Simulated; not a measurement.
# Cl5BrCs2V2, PBE: a self-consistent calculation at fixed positions

Program: an electronic-structure code (development build), plane waves with its own PAW datasets. The cell is a crystal's, with a point defect. It was generated, and needn't be a real material.

## Input

Lengths are in Å, energies in eV and positions fractional. Keys for the starting density, mixing and convergence are left out.

```yaml
crystal:
  lattice:
    - [3.487239, 6.617181, -0.070256]
    - [-3.769629, 6.780219, 0.050136]
    - [-0.100438, -0.009691, 6.062978]
  atoms:
    - { symbol: Cl, position: [0.183909, 0.185523, 0.214641] }
    - { symbol: Br, position: [0.8365, 0.328926, 0.752262] }
    - { symbol: Cl, position: [0.713984, 0.147174, 0.209445] }
    - { symbol: Cl, position: [0.81276, 0.858536, 0.726466] }
    - { symbol: Cl, position: [0.194658, 0.651583, 0.290321] }
    - { symbol: Cl, position: [0.339249, 0.851711, 0.751559] }
    - { symbol: Cs, position: [0.642861, 0.673676, 0.246885] }
    - { symbol: Cs, position: [0.33651, 0.339161, 0.759362] }
    - { symbol: V, position: [0.012822, 0.958697, 0.013745] }
    - { symbol: V, position: [0.015071, 0.980882, 0.495055] }
kpoints:
  mp_grid: { grid: [3, 3, 3], shift: [0.5, 0.5, 0.0] }
magnetization:
  spin_polarized: false
scf:
  occupations: { method: fermi_dirac }
  lower_state_search: "off"
hamiltonian:
  pseudopotentials: { kind: paw }
  xc: pbe
basis:
  ecutwfc: 420
```

## Result

- Free energy: -25358.6826 eV per cell, -2535.8683 eV per atom (its zero depends on the PAW datasets)
- Energy extrapolated to zero smearing: -25358.4417 eV per cell
- Valence electrons: 86
- k-points at the start of the run: 14
- Spin: not polarised

Electrons near each atom are the smooth valence density's integral over a sphere (radii in Å: Cl 1.28, Br 1.40, Cs 1.40, V 1.40). The spheres may overlap, only waves up to 11 Å⁻¹ are summed, and the values aren't ionic charges.

| Atom | Electrons |
|---|---|
| Cl 1 | 6.16 |
| Br 2 | 6.07 |
| Cl 3 | 6.29 |
| Cl 4 | 6.19 |
| Cl 5 | 6.22 |
| Cl 6 | 6.21 |
| Cs 7 | 6.69 |
| Cs 8 | 6.69 |
| V 9 | 11.86 |
| V 10 | 11.78 |

Long-wave Fourier components of the smooth valence density, as its integral over the cell times exp(-iG·r), in electrons:

| h k l | d, Å | Re | Im |
|---|---|---|---|
| 1 1 0 | 6.694 | 22.5 | 1.97 |
| 0 1 0 | 6.494 | 23.0 | 3.49 |
| 1 0 0 | 6.261 | 20.4 | -2.47 |
| 0 0 1 | 6.060 | 1.05 | -1.16 |
| 1 1 -1 | 4.502 | 0.06 | 2.17 |
| 0 1 1 | 4.493 | 1.87 | -2.22 |
| 1 1 1 | 4.483 | -1.37 | -2.11 |
| 1 0 -1 | 4.423 | -0.33 | 2.36 |
| 0 1 -1 | 4.371 | 0.26 | -2.90 |
| 1 0 1 | 4.289 | -1.29 | -0.95 |
| 1 2 0 | 3.876 | 18.5 | 6.23 |
| 2 1 0 | 3.728 | 18.3 | 3.89 |
| 1 -1 0 | 3.624 | 18.2 | -0.13 |
| 2 2 0 | 3.347 | 3.43 | 6.11 |

This state isn't known to be the ground state.
